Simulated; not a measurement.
# Ca4Zn2As4, a composed functional: a self-consistent calculation at fixed positions

Program: an electronic-structure code (development build), plane waves with its own PAW datasets. The cell is a known structure type with other elements put in, at an estimated volume, with no exact symmetry. It was generated, and needn't be a real material.

## Input

Lengths are in Å, energies in eV and positions fractional. Keys for the starting density, mixing and convergence are left out.

```yaml
crystal:
  lattice:
    - [4.1730699, -0.14373972, -0.0376839]
    - [2.36137887, -8.31556665, 0.15446582]
    - [0.06235241, 0.14997083, -7.20269898]
  atoms:
    - { symbol: Ca, position: [0.312908, 0.403617, 0.43255] }
    - { symbol: Ca, position: [0.720436, 0.585223, 0.936907] }
    - { symbol: Ca, position: [0.498674, 0.046706, 0.766284] }
    - { symbol: Ca, position: [0.507861, 0.929475, 0.281132] }
    - { symbol: Zn, position: [0.082437, 0.812489, 0.614857] }
    - { symbol: Zn, position: [0.926194, 0.186522, 0.103459] }
    - { symbol: As, position: [0.075143, 0.872851, 0.973498] }
    - { symbol: As, position: [0.9308, 0.126563, 0.478031] }
    - { symbol: As, position: [0.350141, 0.36967, 0.017791] }
    - { symbol: As, position: [0.692474, 0.650803, 0.502298] }
kpoints:
  mp_grid: { grid: [5, 3, 3], shift: [0.5, 0.0, 0.0] }
magnetization:
  spin_polarized: false
scf:
  occupations: { method: cold, width: 0.0116 }
  lower_state_search: "off"
hamiltonian:
  pseudopotentials: { kind: paw }
  xc: { exchange: r2scan, correlation: pbe }
basis:
  ecutwfc: 500
```

## Result

- Free energy: -33404.4318 eV per cell, -3340.4432 eV per atom (its zero depends on the PAW datasets)
- Energy extrapolated to zero smearing: -33404.4318 eV per cell
- Valence electrons: 124
- k-points at the start of the run: 23
- Spin: not polarised

Electrons near each atom are the smooth valence density's integral over a sphere (radii in Å: Ca 1.40, Zn 1.40, As 1.40). The spheres may overlap, only waves up to 11 Å⁻¹ are summed, and the values aren't ionic charges.

| Atom | Electrons |
|---|---|
| Ca 1 | 8.37 |
| Ca 2 | 8.40 |
| Ca 3 | 8.43 |
| Ca 4 | 8.46 |
| Zn 5 | 11.22 |
| Zn 6 | 11.10 |
| As 7 | 14.20 |
| As 8 | 14.17 |
| As 9 | 14.18 |
| As 10 | 14.21 |

Long-wave Fourier components of the smooth valence density, as its integral over the cell times exp(-iG·r), in electrons:

| h k l | d, Å | Re | Im |
|---|---|---|---|
| 0 1 0 | 8.224 | 12.2 | 1.93 |
| 0 0 1 | 7.197 | -0.35 | -0.46 |
| 0 1 -1 | 5.534 | 12.1 | -11.7 |
| 0 1 1 | 5.305 | -16.2 | -7.78 |
| 0 2 0 | 4.112 | -2.89 | 2.48 |
| 1 1 0 | 4.105 | 11.9 | 0.63 |
| 1 0 0 | 3.974 | 9.53 | 1.35 |
| 0 2 -1 | 3.638 | 0.38 | 21.3 |
| 0 0 2 | 3.599 | 44.1 | -0.91 |
| 1 1 1 | 3.579 | -2.32 | 8.95 |
| 1 1 -1 | 3.552 | 10.4 | 8.00 |
| 1 0 1 | 3.523 | 0.70 | -9.98 |
| 0 2 1 | 3.506 | 5.62 | 23.2 |
| 1 0 -1 | 3.437 | -1.83 | -13.2 |

This state isn't known to be the ground state.
